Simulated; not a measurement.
# Fe2Br6, a composed functional: a self-consistent calculation at fixed positions

Program: an electronic-structure code (development build), plane waves with its own PAW datasets. The cell is a known structure type with other elements put in, then strained and with its atoms displaced. It was generated, and needn't be a real material.

## Input

Lengths are in Å, energies in eV and positions fractional. Keys for the starting density, mixing and convergence are left out.

```yaml
crystal:
  lattice:
    - [6.497482, -0.054248, -0.024637]
    - [-3.295721, 5.961217, 0.092264]
    - [-0.02225, 0.08337, 5.966763]
  atoms:
    - { symbol: Fe, position: [0.024398, 0.009079, 0.984467] }
    - { symbol: Fe, position: [0.015159, 0.014936, 0.484516] }
    - { symbol: Br, position: [0.321521, 0.323782, 0.236177] }
    - { symbol: Br, position: [0.966398, 0.293356, 0.739091] }
    - { symbol: Br, position: [0.669047, 0.973501, 0.261703] }
    - { symbol: Br, position: [0.686868, 0.687768, 0.739347] }
    - { symbol: Br, position: [0.028487, 0.717705, 0.262843] }
    - { symbol: Br, position: [0.302666, 0.997196, 0.750525] }
kpoints:
  mp_grid: { grid: [2, 2, 2], shift: [0, 0, 0] }
magnetization:
  spin_polarized: false
scf:
  occupations: { method: gaussian, width: 0.0516 }
hamiltonian:
  pseudopotentials: { kind: paw }
  xc:
    exchange: pbe
    correlation: pbe
    exx: { coeff: 0.197, omega: 0.239 }
basis:
  ecutwfc: 420
```

## Result

The hybrid ran on the mesh above. Its free energy and density were then corrected to a 3×3×3 mesh, by adding the change that a PBE run showed between the two meshes.

- Free energy: -25666.4411 eV per cell, -3208.3051 eV per atom (its zero depends on the PAW datasets)
- Valence electrons: 74
- k-points at the start of the run: 8
- Spin: not polarised

Electrons near each atom are the smooth valence density's integral over a sphere (radii in Å: Fe 1.40, Br 1.40). The spheres may overlap, only waves up to 11 Å⁻¹ are summed, and the values aren't ionic charges.

| Atom | Electrons |
|---|---|
| Fe 1 | 15.34 |
| Fe 2 | 15.37 |
| Br 3 | 6.01 |
| Br 4 | 6.01 |
| Br 5 | 5.98 |
| Br 6 | 5.99 |
| Br 7 | 6.02 |
| Br 8 | 6.10 |

Long-wave Fourier components of the smooth valence density, as its integral over the cell times exp(-iG·r), in electrons:

| h k l | d, Å | Re | Im |
|---|---|---|---|
| 0 0 1 | 5.965 | -1.12 | 0.04 |
| 0 1 0 | 5.932 | 32.4 | -0.90 |
| 1 -1 0 | 5.737 | 31.1 | -1.48 |
| 1 0 0 | 5.660 | 30.0 | -3.57 |
| 0 1 1 | 4.265 | 0.96 | -0.22 |
| 1 -1 -1 | 4.176 | -0.04 | -1.08 |
| 0 1 -1 | 4.150 | -1.27 | -0.29 |
| 1 0 1 | 4.120 | -2.21 | -0.76 |
| 1 -1 1 | 4.095 | 0.83 | -1.89 |
| 1 0 -1 | 4.092 | 0.97 | -2.55 |
| 1 -2 0 | 3.402 | 14.0 | 0.12 |
| 1 1 0 | 3.354 | 15.6 | -5.05 |
| 2 -1 0 | 3.248 | 12.2 | -4.66 |
| 1 -2 -1 | 2.991 | -13.5 | -1.34 |

This state isn't known to be the ground state.
